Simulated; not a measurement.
# La3Br3Ga, r2SCAN: a self-consistent calculation at fixed positions

Program: an electronic-structure code (development build), plane waves with its own PAW datasets. The cell is disordered. It was generated, and needn't be a real material.

## Input

Lengths are in Å, energies in eV and positions fractional. Keys for the starting density, mixing and convergence are left out.

```yaml
crystal:
  lattice:
    - [7.106698, -1.181605, 0.335394]
    - [0.050923, 6.063558, 0.158178]
    - [0.123788, 0.706937, 5.523181]
  atoms:
    - { symbol: La, position: [0.614323, 0.81645, 0.965141] }
    - { symbol: La, position: [0.113715, 0.912836, 0.98591] }
    - { symbol: La, position: [0.430706, 0.118114, 0.425089] }
    - { symbol: Br, position: [0.096154, 0.49984, 0.675728] }
    - { symbol: Br, position: [0.82436, 0.710454, 0.465084] }
    - { symbol: Br, position: [0.46141, 0.334497, 0.881122] }
    - { symbol: Ga, position: [0.886064, 0.256985, 0.335971] }
kpoints:
  mp_grid: { grid: [3, 3, 4], shift: [0.5, 0.5, 0.0] }
magnetization:
  spin_polarized: false
scf:
  occupations: { method: methfessel_paxton, width: 0.1122 }
  lower_state_search: "off"
hamiltonian:
  pseudopotentials: { kind: paw }
  xc: r2scan
basis:
  ecutwfc: 500
```

## Result

- Free energy: -30966.3734 eV per cell, -4423.7676 eV per atom (its zero depends on the PAW datasets)
- Energy extrapolated to zero smearing: -30966.3728 eV per cell
- Valence electrons: 67
- k-points at the start of the run: 19
- Spin: not polarised

Electrons near each atom are the smooth valence density's integral over a sphere (radii in Å: La 1.40, Br 1.40, Ga 1.40). The spheres may overlap, only waves up to 11 Å⁻¹ are summed, and the values aren't ionic charges.

| Atom | Electrons |
|---|---|
| La 1 | 8.20 |
| La 2 | 8.19 |
| La 3 | 8.21 |
| Br 4 | 6.11 |
| Br 5 | 6.12 |
| Br 6 | 6.17 |
| Ga 7 | 11.68 |

Long-wave Fourier components of the smooth valence density, as its integral over the cell times exp(-iG·r), in electrons:

| h k l | d, Å | Re | Im |
|---|---|---|---|
| 1 0 0 | 7.107 | 2.90 | 4.64 |
| 0 1 0 | 5.914 | 5.96 | -4.95 |
| 0 0 1 | 5.490 | -1.26 | -3.60 |
| 1 -1 0 | 4.963 | -3.21 | -2.47 |
| 1 0 1 | 4.505 | 2.37 | -10.1 |
| 0 1 1 | 4.395 | -3.47 | 4.86 |
| 1 1 0 | 4.219 | -5.62 | -2.35 |
| 1 0 -1 | 4.200 | -13.9 | 0.04 |
| 1 -1 -1 | 3.849 | 6.78 | -5.48 |
| 0 1 -1 | 3.732 | 13.3 | 15.3 |
| 1 1 1 | 3.636 | -2.21 | -4.61 |
| 2 0 0 | 3.554 | 8.19 | 4.99 |
| 1 -1 1 | 3.534 | 11.5 | 5.32 |
| 2 -1 0 | 3.293 | -15.9 | 5.45 |

This state isn't known to be the ground state.
